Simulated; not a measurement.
# Ba3Er4O9, PBE: a self-consistent calculation at fixed positions

Program: an electronic-structure code (development build), plane waves with its own PAW datasets. The cell is strained, with displaced atoms. It was generated, and needn't be a real material.

## Input

Lengths are in Å, energies in eV and positions fractional. Keys for the starting density, mixing and convergence are left out.

```yaml
crystal:
  lattice:
    - [3.035915, 5.135419, 0.150401]
    - [-3.114953, 5.181051, 0.156796]
    - [0.017562, -3.19522, 8.398685]
  atoms:
    - { symbol: Ba, position: [0.032502, 0.994427, 0.013145] }
    - { symbol: Ba, position: [0.186401, 0.203775, 0.480219] }
    - { symbol: Ba, position: [0.582808, 0.578255, 0.723246] }
    - { symbol: Er, position: [0.446668, 0.397918, 0.256235] }
    - { symbol: Er, position: [0.859928, 0.836687, 0.587252] }
    - { symbol: Er, position: [0.675546, 0.75447, 0.202323] }
    - { symbol: Er, position: [0.297608, 0.300044, 0.881409] }
    - { symbol: O, position: [0.207109, 0.950165, 0.738225] }
    - { symbol: O, position: [0.587359, 0.12175, 0.720654] }
    - { symbol: O, position: [0.042002, 0.580639, 0.765455] }
    - { symbol: O, position: [0.12548, 0.576541, 0.439272] }
    - { symbol: O, position: [0.689656, 0.149162, 0.393712] }
    - { symbol: O, position: [0.522481, 0.785356, 0.415779] }
    - { symbol: O, position: [0.044552, 0.457903, 0.088161] }
    - { symbol: O, position: [0.648269, 0.052547, 0.143863] }
    - { symbol: O, position: [0.420478, 0.63321, 0.05782] }
kpoints:
  mp_grid: { grid: [4, 4, 2], shift: [0.5, 0.0, 0.5] }
magnetization:
  spin_polarized: false
scf:
  occupations: { method: fermi_dirac }
  lower_state_search: "off"
hamiltonian:
  pseudopotentials: { kind: paw }
  xc: pbe
basis:
  ecutwfc: 420
```

## Result

- Free energy: -71317.7292 eV per cell, -4457.3581 eV per atom (its zero depends on the PAW datasets)
- Energy extrapolated to zero smearing: -71316.6326 eV per cell
- Valence electrons: 172
- k-points at the start of the run: 16
- Spin: not polarised

Electrons near each atom are the smooth valence density's integral over a sphere (radii in Å: Ba 1.40, Er 1.40, O 0.95). The spheres may overlap, only waves up to 11 Å⁻¹ are summed, and the values aren't ionic charges.

| Atom | Electrons |
|---|---|
| Ba 1 | 7.47 |
| Ba 2 | 7.58 |
| Ba 3 | 7.47 |
| Er 4 | 20.49 |
| Er 5 | 20.33 |
| Er 6 | 20.57 |
| Er 7 | 20.29 |
| O 8 | 5.64 |
| O 9 | 5.68 |
| O 10 | 5.74 |
| O 11 | 5.69 |
| O 12 | 5.65 |
| O 13 | 5.66 |
| O 14 | 5.59 |
| O 15 | 5.79 |
| O 16 | 5.74 |

Long-wave Fourier components of the smooth valence density, as its integral over the cell times exp(-iG·r), in electrons:

| h k l | d, Å | Re | Im |
|---|---|---|---|
| 0 0 1 | 8.490 | -0.62 | -9.92 |
| 0 1 0 | 5.237 | -7.65 | 7.76 |
| 1 0 0 | 5.168 | -20.6 | 1.03 |
| 1 1 -1 | 4.993 | 1.57 | -4.44 |
| 1 1 0 | 4.875 | -27.5 | 37.5 |
| 0 1 -1 | 4.852 | -17.7 | -28.3 |
| 1 0 -1 | 4.803 | -26.8 | -45.4 |
| 0 0 2 | 4.245 | -19.1 | -9.59 |
| 0 1 1 | 4.145 | -5.32 | -2.75 |
| 1 0 1 | 4.107 | 8.57 | 9.11 |
| 1 1 -2 | 3.895 | 1.22 | -4.18 |
| 1 1 1 | 3.733 | -4.92 | -12.8 |
| 0 1 -2 | 3.622 | -21.4 | 13.0 |
| 1 0 -2 | 3.604 | -2.74 | -0.56 |

This state isn't known to be the ground state.
